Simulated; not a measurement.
# B2O7Na2Sr, PBE: a self-consistent calculation at fixed positions

Program: an electronic-structure code (development build), plane waves with its own PAW datasets. The cell is a known structure type with other elements put in, then strained and with its atoms displaced. It was generated, and needn't be a real material.

## Input

Lengths are in Å, energies in eV and positions fractional. Keys for the starting density, mixing and convergence are left out.

```yaml
crystal:
  lattice:
    - [-0.007292, 3.58519, -0.034414]
    - [3.523678, -0.007292, 0.075216]
    - [1.55264, 1.882996, -9.666709]
  atoms:
    - { symbol: B, position: [0.400582, 0.400581, 0.194099] }
    - { symbol: B, position: [0.612437, 0.59624, 0.800629] }
    - { symbol: O, position: [0.667375, 0.663747, 0.64118] }
    - { symbol: O, position: [0.30406, 0.298312, 0.361342] }
    - { symbol: O, position: [0.482337, 0.483067, 0.003001] }
    - { symbol: O, position: [0.081074, 0.599681, 0.826157] }
    - { symbol: O, position: [0.571151, 0.072787, 0.834487] }
    - { symbol: O, position: [0.908728, 0.403889, 0.17031] }
    - { symbol: O, position: [0.411413, 0.903274, 0.184739] }
    - { symbol: Na, position: [0.193911, 0.191664, 0.604231] }
    - { symbol: Na, position: [0.806136, 0.780553, 0.385843] }
    - { symbol: Sr, position: [0.003831, 0.005255, 0.996175] }
kpoints:
  mp_grid: { grid: [5, 5, 2], shift: [0.5, 0.0, 0.0] }
magnetization:
  spin_polarized: false
scf:
  occupations: { method: fermi_dirac }
  lower_state_search: "off"
hamiltonian:
  pseudopotentials: { kind: paw }
  xc: pbe
basis:
  ecutwfc: 420
```

## Result

- Free energy: -10795.9444 eV per cell, -899.6620 eV per atom (its zero depends on the PAW datasets)
- Energy extrapolated to zero smearing: -10795.7693 eV per cell
- Valence electrons: 76
- k-points at the start of the run: 26
- Spin: not polarised

Electrons near each atom are the smooth valence density's integral over a sphere (radii in Å: B 1.15, O 0.95, Na 1.40, Sr 1.40). The spheres may overlap, only waves up to 11 Å⁻¹ are summed, and the values aren't ionic charges.

| Atom | Electrons |
|---|---|
| B 1 | 3.07 |
| B 2 | 3.14 |
| O 3 | 5.62 |
| O 4 | 5.57 |
| O 5 | 5.56 |
| O 6 | 5.58 |
| O 7 | 5.60 |
| O 8 | 5.58 |
| O 9 | 5.57 |
| Na 10 | 8.30 |
| Na 11 | 8.31 |
| Sr 12 | 8.44 |

Long-wave Fourier components of the smooth valence density, as its integral over the cell times exp(-iG·r), in electrons:

| h k l | d, Å | Re | Im |
|---|---|---|---|
| 0 0 1 | 9.679 | 6.72 | -0.47 |
| 0 0 2 | 4.840 | -1.89 | 0.89 |
| 1 0 1 | 3.537 | -0.79 | -0.22 |
| 1 0 0 | 3.513 | -0.66 | -1.10 |
| 0 1 0 | 3.491 | -1.12 | -0.15 |
| 0 1 1 | 3.439 | -0.61 | -0.20 |
| 0 0 3 | 3.226 | 4.25 | 1.74 |
| 1 0 2 | 3.159 | -0.85 | -0.38 |
| 0 1 -1 | 3.148 | -0.57 | -0.47 |
| 1 0 -1 | 3.108 | -1.80 | 0.40 |
| 0 1 2 | 3.037 | -3.09 | -1.03 |
| 0 1 -2 | 2.662 | 7.90 | -3.29 |
| 1 0 3 | 2.656 | 7.75 | -0.70 |
| 1 0 -2 | 2.606 | 7.19 | -1.32 |

This state isn't known to be the ground state.
